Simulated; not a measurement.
# Ce2, r2SCAN with spin-orbit coupling: a self-consistent calculation at fixed positions

Program: an electronic-structure code (development build), plane waves with its own PAW datasets. The cell is a known structure type with other elements put in, at an estimated volume. It was generated, and needn't be a real material.

## Input

Lengths are in Å, energies in eV and positions fractional. Keys for the starting density, mixing and convergence are left out.

```yaml
crystal:
  lattice:
    - [2.495894, 2.495894, 4.991788]
    - [-2.495894, 2.495894, 0.0]
    - [2.495894, 2.495894, 0.0]
  atoms:
    - { symbol: Ce, position: [0.0, 0.0, 0.0], spin: 1, spin_axis: [0.70711, 0.70711, 0.0] }
    - { symbol: Ce, position: [0.5, 0.5, 0.0], spin: -1, spin_axis: [0.70711, 0.70711, 0.0] }
kpoints:
  mp_grid: { grid: [4, 5, 6], shift: [0.0, 0.0, 0.0] }
magnetization:
  noncollinear: true
  spin_orbit: true
scf:
  occupations: { method: fermi_dirac }
hamiltonian:
  pseudopotentials: { kind: paw_fr }
  xc: r2scan
basis:
  ecutwfc: 500
```

## Result

- Free energy: -13150.0688 eV per cell, -6575.0344 eV per atom (its zero depends on the PAW datasets)
- Energy extrapolated to zero smearing: -13149.9706 eV per cell
- Valence electrons: 24
- k-points at the start of the run: 42
- Spin: spinor wavefunctions
- Total spin moment of the cell: about (0.0, 0.0, 0.0) μB

Electrons near each atom are the smooth valence density's integral over a sphere (radii in Å: Ce 1.40). The spheres may overlap, only waves up to 11 Å⁻¹ are summed, and the values aren't ionic charges. The spin moments are the program's own, under a smooth weight round each atom that overlaps its neighbours', so an atom can show some of a neighbour's spin and they needn't add up to the total.

| Atom | Electrons | Spin moment (x, y, z), μB |
|---|---|---|
| Ce 1 | 9.43 | 0.47, 0.47, 0.00 |
| Ce 2 | 9.43 | -0.47, -0.47, 0.00 |

Long-wave Fourier components of the smooth valence density, as its integral over the cell times exp(-iG·r), in electrons:

| h k l | d, Å | Re | Im |
|---|---|---|---|
| 0 0 1 | 2.882 | 8.36 | 0.00 |
| 1 1 0 | 2.882 | 8.36 | 0.00 |
| 1 -1 0 | 2.882 | 8.36 | 0.00 |
| 2 0 1 | 2.882 | 8.36 | 0.00 |
| 1 1 1 | 2.496 | 6.19 | 0.00 |
| 1 -1 1 | 2.496 | 6.19 | 0.00 |
| 2 0 0 | 2.496 | 6.23 | 0.00 |
| 0 2 0 | 1.765 | 1.49 | 0.00 |
| 1 1 -1 | 1.765 | 1.45 | 0.00 |
| 1 -1 -1 | 1.765 | 1.45 | 0.00 |
| 2 0 2 | 1.765 | 1.48 | 0.00 |
| 3 1 1 | 1.765 | 1.46 | 0.00 |
| 3 -1 1 | 1.765 | 1.46 | 0.00 |
| 0 2 1 | 1.505 | -0.40 | 0.00 |

This state isn't known to be the ground state. An open f shell has many self-consistent states, and a run often ends in a higher one.
